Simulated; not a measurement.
# Br2, PBE: a self-consistent calculation at fixed positions

Program: an electronic-structure code (development build), plane waves with its own PAW datasets. The system is an isolated atom, molecule or cluster in a periodic box.

## Input

Lengths are in Å, energies in eV and positions fractional. Keys for the starting density, mixing and convergence are left out.

```yaml
crystal:
  lattice:
    - [7.046349, 0.0, 0.0]
    - [0.0, 7.870322, 0.0]
    - [0.0, 0.0, 11.148862]
  atoms:
    - { symbol: Br, position: [0.056283, 0.28057, 0.857957] }
    - { symbol: Br, position: [0.99897, 0.208485, 0.061575] }
kpoints:
  mp_grid: { grid: [1, 1, 1], shift: [0.0, 0.0, 0.0] }
magnetization:
  spin_polarized: false
scf:
  occupations: { method: fermi_dirac }
  lower_state_search: "off"
hamiltonian:
  pseudopotentials: { kind: paw }
  xc: pbe
basis:
  ecutwfc: 420
```

## Result

- Free energy: -5566.0488 eV per cell, -2783.0244 eV per atom (its zero depends on the PAW datasets)
- Energy extrapolated to zero smearing: -5566.0486 eV per cell
- Valence electrons: 14
- k-points at the start of the run: 1
- Spin: not polarised

Electrons near each atom are the smooth valence density's integral over a sphere (radii in Å: Br 1.40). The spheres may overlap, only waves up to 11 Å⁻¹ are summed, and the values aren't ionic charges.

| Atom | Electrons |
|---|---|
| Br 1 | 5.93 |
| Br 2 | 5.93 |

Long-wave Fourier components of the smooth valence density, as its integral over the cell times exp(-iG·r), in electrons:

| h k l | d, Å | Re | Im |
|---|---|---|---|
| 0 0 1 | 11.149 | 10.2 | 2.65 |
| 0 1 0 | 7.870 | 0.41 | -11.8 |
| 1 0 0 | 7.046 | 11.4 | -2.00 |
| 0 1 1 | 6.430 | 2.95 | -9.99 |
| 0 1 -1 | 6.430 | -1.62 | -7.32 |
| 1 0 1 | 5.956 | 9.83 | 0.78 |
| 1 0 -1 | 5.956 | 6.93 | -3.15 |
| 0 0 2 | 5.574 | 2.79 | 1.54 |
| 1 1 0 | 5.250 | -1.31 | -9.32 |
| 1 -1 0 | 5.250 | 2.10 | 9.96 |
| 1 1 1 | 4.750 | 1.05 | -9.20 |
| 1 1 -1 | 4.750 | -1.89 | -4.56 |
| 1 -1 1 | 4.750 | -0.34 | 7.46 |
| 1 -1 -1 | 4.750 | 3.54 | 7.14 |

This state isn't known to be the ground state.
